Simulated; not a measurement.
# Si4Ni4Ce2, r2SCAN: a self-consistent calculation at fixed positions

Program: an electronic-structure code (development build), plane waves with its own PAW datasets. The cell is a slab in vacuum. It was generated, and needn't be a real material.

## Input

Lengths are in Å, energies in eV and positions fractional. Keys for the starting density, mixing and convergence are left out.

```yaml
crystal:
  lattice:
    - [4.035381, 0.0, 0.0]
    - [2.281735, 7.613557, 0.0]
    - [0.0, 0.0, 20.66470947]
  atoms:
    - { symbol: Si, position: [0.509822, 0.097459, 0.43772659] }
    - { symbol: Si, position: [0.679439, 0.670656, 0.55324548] }
    - { symbol: Si, position: [0.749208, 0.496458, 0.4666699] }
    - { symbol: Si, position: [0.93867, 0.103259, 0.58141469] }
    - { symbol: Ni, position: [0.966844, 0.202313, 0.46398355] }
    - { symbol: Ni, position: [0.132213, 0.770558, 0.58867072] }
    - { symbol: Ni, position: [0.283331, 0.374828, 0.41132928] }
    - { symbol: Ni, position: [0.460153, 0.039573, 0.53763098] }
    - { symbol: Ce, position: [0.101383, 0.811807, 0.45722005] }
    - { symbol: Ce, position: [0.266744, 0.409414, 0.5690888] }
kpoints:
  mp_grid: { grid: [5, 3, 1], shift: [0.0, 0.0, 0.0] }
magnetization:
  spin_polarized: false
scf:
  occupations: { method: fermi_dirac }
  lower_state_search: standard
hamiltonian:
  pseudopotentials: { kind: paw }
  xc: r2scan
efield:
  axis: 3
  dipole_correction: true
  amplitude: -0.298
basis:
  ecutwfc: 500
```

## Result

- Free energy: -39116.9803 eV per cell, -3911.6980 eV per atom (its zero depends on the PAW datasets)
- Energy extrapolated to zero smearing: -39116.7484 eV per cell
- Valence electrons: 112
- k-points at the start of the run: 8
- Spin: not polarised

Electrons near each atom are the smooth valence density's integral over a sphere (radii in Å: Si 1.40, Ni 1.38, Ce 1.40). The spheres may overlap, only waves up to 11 Å⁻¹ are summed, and the values aren't ionic charges.

| Atom | Electrons |
|---|---|
| Si 1 | 3.93 |
| Si 2 | 3.81 |
| Si 3 | 3.69 |
| Si 4 | 3.42 |
| Ni 5 | 18.11 |
| Ni 6 | 17.78 |
| Ni 7 | 17.60 |
| Ni 8 | 18.07 |
| Ce 9 | 9.36 |
| Ce 10 | 9.39 |

Long-wave Fourier components of the smooth valence density, as its integral over the cell times exp(-iG·r), in electrons:

| h k l | d, Å | Re | Im |
|---|---|---|---|
| 0 0 1 | 20.665 | -102 | 2.96 |
| 0 0 2 | 10.332 | 74.0 | -4.49 |
| 0 1 0 | 7.614 | 7.66 | -13.0 |
| 0 1 1 | 7.144 | -22.9 | 19.0 |
| 0 1 -1 | 7.144 | 5.38 | 6.45 |
| 0 0 3 | 6.888 | -37.9 | 3.94 |
| 0 1 2 | 6.129 | 35.5 | -22.7 |
| 0 1 -2 | 6.129 | -12.3 | -1.25 |
| 0 0 4 | 5.166 | 3.78 | -1.70 |
| 0 1 3 | 5.108 | -41.4 | 23.0 |
| 0 1 -3 | 5.108 | 11.7 | -1.44 |
| 0 1 4 | 4.275 | 38.7 | -19.9 |
| 0 1 -4 | 4.275 | -4.95 | 1.56 |
| 0 0 5 | 4.133 | 20.4 | -1.19 |

This state isn't known to be the ground state.
